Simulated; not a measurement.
# F12Bi2Ag, PBE: a self-consistent calculation at fixed positions

Program: an electronic-structure code (development build), plane waves with its own PAW datasets. The cell is a slab in vacuum. It was generated, and needn't be a real material.

## Input

Lengths are in Å, energies in eV and positions fractional. Keys for the starting density, mixing and convergence are left out.

```yaml
crystal:
  lattice:
    - [5.5398, 0.0, 0.0]
    - [-0.920621, -9.333278, 0.0]
    - [0.0, 0.0, 20.88790254]
  atoms:
    - { symbol: F, position: [0.066472, 0.01187, 0.59151243] }
    - { symbol: F, position: [0.473671, 0.738163, 0.43049484] }
    - { symbol: F, position: [0.990083, 0.238457, 0.44086034] }
    - { symbol: F, position: [0.544666, 0.513773, 0.58214775] }
    - { symbol: F, position: [0.679906, 0.006609, 0.50221167] }
    - { symbol: F, position: [0.849144, 0.726177, 0.52268022] }
    - { symbol: F, position: [0.332437, 0.215554, 0.53282918] }
    - { symbol: F, position: [0.191836, 0.520162, 0.48913524] }
    - { symbol: Bi, position: [0.014754, 0.109327, 0.50988996] }
    - { symbol: Bi, position: [0.527253, 0.641447, 0.50800463] }
    - { symbol: F, position: [0.865459, 0.248091, 0.55939293] }
    - { symbol: F, position: [0.663139, 0.505146, 0.46087898] }
    - { symbol: F, position: [0.185706, 0.978026, 0.45979935] }
    - { symbol: F, position: [0.364622, 0.772404, 0.56352551] }
    - { symbol: Ag, position: [0.97927, 0.490453, 0.40848757] }
kpoints:
  mp_grid: { grid: [3, 2, 1], shift: [0.0, 0.0, 0.0] }
magnetization:
  spin_polarized: false
scf:
  occupations: { method: fermi_dirac }
hamiltonian:
  pseudopotentials: { kind: paw }
  xc: pbe
basis:
  ecutwfc: 420
```

## Result

- Free energy: -42071.5495 eV per cell, -2804.7700 eV per atom (its zero depends on the PAW datasets)
- Energy extrapolated to zero smearing: -42071.3884 eV per cell
- Valence electrons: 133
- k-points at the start of the run: 4
- Spin: not polarised

Electrons near each atom are the smooth valence density's integral over a sphere (radii in Å: F 0.96, Bi 1.40, Ag 1.40). The spheres may overlap, only waves up to 11 Å⁻¹ are summed, and the values aren't ionic charges.

| Atom | Electrons |
|---|---|
| F 1 | 6.63 |
| F 2 | 6.73 |
| F 3 | 6.76 |
| F 4 | 6.65 |
| F 5 | 6.64 |
| F 6 | 6.73 |
| F 7 | 6.63 |
| F 8 | 6.69 |
| Bi 9 | 13.71 |
| Bi 10 | 13.86 |
| F 11 | 6.69 |
| F 12 | 6.85 |
| F 13 | 6.69 |
| F 14 | 6.65 |
| Ag 15 | 17.84 |

Long-wave Fourier components of the smooth valence density, as the integral over the cell of the density times exp(-iG·r), in electrons:

| h k l | d, Å | Re | Im |
|---|---|---|---|
| 0 0 1 | 20.888 | -124 | -2.66 |
| 0 0 2 | 10.444 | 99.4 | 3.95 |
| 0 1 0 | 9.333 | -14.2 | 2.70 |
| 0 1 1 | 8.521 | 12.1 | 8.49 |
| 0 1 -1 | 8.521 | 11.2 | -13.8 |
| 0 0 3 | 6.963 | -66.3 | -3.17 |
| 0 1 2 | 6.959 | -5.75 | -15.9 |
| 0 1 -2 | 6.959 | -3.93 | 20.9 |
| 0 1 3 | 5.581 | -2.36 | 17.3 |
| 0 1 -3 | 5.581 | -4.87 | -21.8 |
| 1 0 0 | 5.513 | 15.4 | 0.44 |
| 1 0 1 | 5.330 | -11.6 | -8.81 |
| 1 0 -1 | 5.330 | -14.0 | 7.77 |
| 0 0 4 | 5.222 | 33.3 | 0.55 |

This state isn't known to be the ground state.
